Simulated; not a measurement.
# S4Bi4, r2SCAN: a self-consistent calculation at fixed positions

Program: an electronic-structure code (development build), plane waves with its own PAW datasets. The cell is a known structure type with other elements put in, at an estimated volume. It was generated, and needn't be a real material.

## Input

Lengths are in Å, energies in eV and positions fractional. Keys for the starting density, mixing and convergence are left out.

```yaml
crystal:
  lattice:
    - [5.047541, 0.0, 0.0]
    - [0.0, 5.427332, 0.0]
    - [1.923113, 0.0, 8.823127]
  atoms:
    - { symbol: S, position: [0.142, 0.397, 0.168] }
    - { symbol: S, position: [0.358, 0.897, 0.332] }
    - { symbol: S, position: [0.858, 0.603, 0.832] }
    - { symbol: S, position: [0.642, 0.103, 0.668] }
    - { symbol: Bi, position: [0.222, 0.044, 0.146] }
    - { symbol: Bi, position: [0.278, 0.544, 0.354] }
    - { symbol: Bi, position: [0.778, 0.956, 0.854] }
    - { symbol: Bi, position: [0.722, 0.456, 0.646] }
kpoints:
  mp_grid: { grid: [4, 4, 2], shift: [0.5, 0.0, 0.5] }
magnetization:
  spin_polarized: false
scf:
  occupations: { method: fermi_dirac }
  lower_state_search: "off"
hamiltonian:
  pseudopotentials: { kind: paw }
  xc: r2scan
basis:
  ecutwfc: 500
```

## Result

- Free energy: -53245.4956 eV per cell, -6655.6870 eV per atom (its zero depends on the PAW datasets)
- Energy extrapolated to zero smearing: -53245.4816 eV per cell
- Valence electrons: 84
- k-points at the start of the run: 12
- Spin: not polarised

Electrons near each atom are the smooth valence density's integral over a sphere (radii in Å: S 1.32, Bi 1.40). The spheres may overlap, only waves up to 11 Å⁻¹ are summed, and the values aren't ionic charges.

| Atom | Electrons |
|---|---|
| S 1 | 6.37 |
| S 2 | 6.37 |
| S 3 | 6.37 |
| S 4 | 6.37 |
| Bi 5 | 13.75 |
| Bi 6 | 13.75 |
| Bi 7 | 13.75 |
| Bi 8 | 13.75 |

Long-wave Fourier components of the smooth valence density, as its integral over the cell times exp(-iG·r), in electrons:

| h k l | d, Å | Re | Im |
|---|---|---|---|
| 1 0 1 | 4.758 | -36.5 | 0.00 |
| 0 1 1 | 4.623 | 19.3 | 0.00 |
| 0 1 -1 | 4.623 | 19.3 | 0.00 |
| 0 0 2 | 4.412 | -19.4 | 0.00 |
| 1 0 -1 | 3.961 | 50.6 | 0.00 |
| 1 1 0 | 3.650 | -0.51 | 0.00 |
| 1 -1 0 | 3.650 | -0.51 | 0.00 |
| 1 1 1 | 3.578 | -15.0 | 0.00 |
| 1 -1 1 | 3.578 | 15.0 | 0.00 |
| 0 1 2 | 3.423 | -16.0 | 0.00 |
| 0 1 -2 | 3.423 | 16.0 | 0.00 |
| 1 1 -1 | 3.199 | -2.96 | 0.00 |
| 1 -1 -1 | 3.199 | 2.96 | 0.00 |
| 1 1 2 | 3.059 | -22.3 | 0.00 |

This state isn't known to be the ground state.
